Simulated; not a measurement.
# Na2Tl2, r2SCAN: a self-consistent calculation at fixed positions

Program: an electronic-structure code (development build), plane waves with its own PAW datasets. The cell is a crystal's, with a point defect. It was generated, and needn't be a real material.

## Input

Lengths are in Å, energies in eV and positions fractional. Keys for the starting density, mixing and convergence are left out.

```yaml
crystal:
  lattice:
    - [0.014557, 3.755162, 3.796358]
    - [3.651953, 0.030889, 3.780026]
    - [3.661032, 3.747908, 0.02181]
  atoms:
    - { symbol: Na, position: [0.038207, 0.124152, 0.230929] }
    - { symbol: Tl, position: [0.916565, 0.826825, 0.848346] }
    - { symbol: Tl, position: [0.376582, 0.426182, 0.375862] }
    - { symbol: Na, position: [0.600007, 0.676463, 0.534507] }
kpoints:
  mp_grid: { grid: [4, 4, 4], shift: [0.5, 0.5, 0.0] }
magnetization:
  spin_polarized: false
scf:
  occupations: { method: fermi_dirac }
  lower_state_search: "off"
hamiltonian:
  pseudopotentials: { kind: paw }
  xc: r2scan
basis:
  ecutwfc: 500
```

## Result

- Free energy: -25894.1314 eV per cell, -6473.5329 eV per atom (its zero depends on the PAW datasets)
- Energy extrapolated to zero smearing: -25894.1043 eV per cell
- Valence electrons: 44
- k-points at the start of the run: 32
- Spin: not polarised

Electrons near each atom are the smooth valence density's integral over a sphere (radii in Å: Na 1.40, Tl 1.40). The spheres may overlap, only waves up to 11 Å⁻¹ are summed, and the values aren't ionic charges.

| Atom | Electrons |
|---|---|
| Na 1 | 8.41 |
| Tl 2 | 11.33 |
| Tl 3 | 11.32 |
| Na 4 | 8.39 |

Long-wave Fourier components of the smooth valence density, as its integral over the cell times exp(-iG·r), in electrons:

| h k l | d, Å | Re | Im |
|---|---|---|---|
| 1 1 1 | 4.321 | -6.90 | -1.01 |
| 1 0 0 | 4.298 | 2.61 | 0.78 |
| 0 0 1 | 4.288 | -7.67 | -4.82 |
| 0 1 0 | 4.274 | -2.01 | 5.51 |
| 1 1 0 | 3.777 | 5.02 | 3.36 |
| 1 0 1 | 3.736 | 4.84 | 4.43 |
| 0 1 1 | 3.649 | -3.74 | 2.76 |
| 2 1 1 | 2.670 | -22.7 | -3.60 |
| 0 1 -1 | 2.643 | 20.3 | -2.07 |
| 1 2 1 | 2.626 | -22.2 | 0.89 |
| 1 0 -1 | 2.623 | 19.1 | 0.90 |
| 1 1 2 | 2.619 | -18.9 | -0.92 |
| 1 -1 0 | 2.602 | 21.3 | 4.73 |
| 2 2 1 | 2.277 | 1.75 | -4.65 |

This state isn't known to be the ground state.
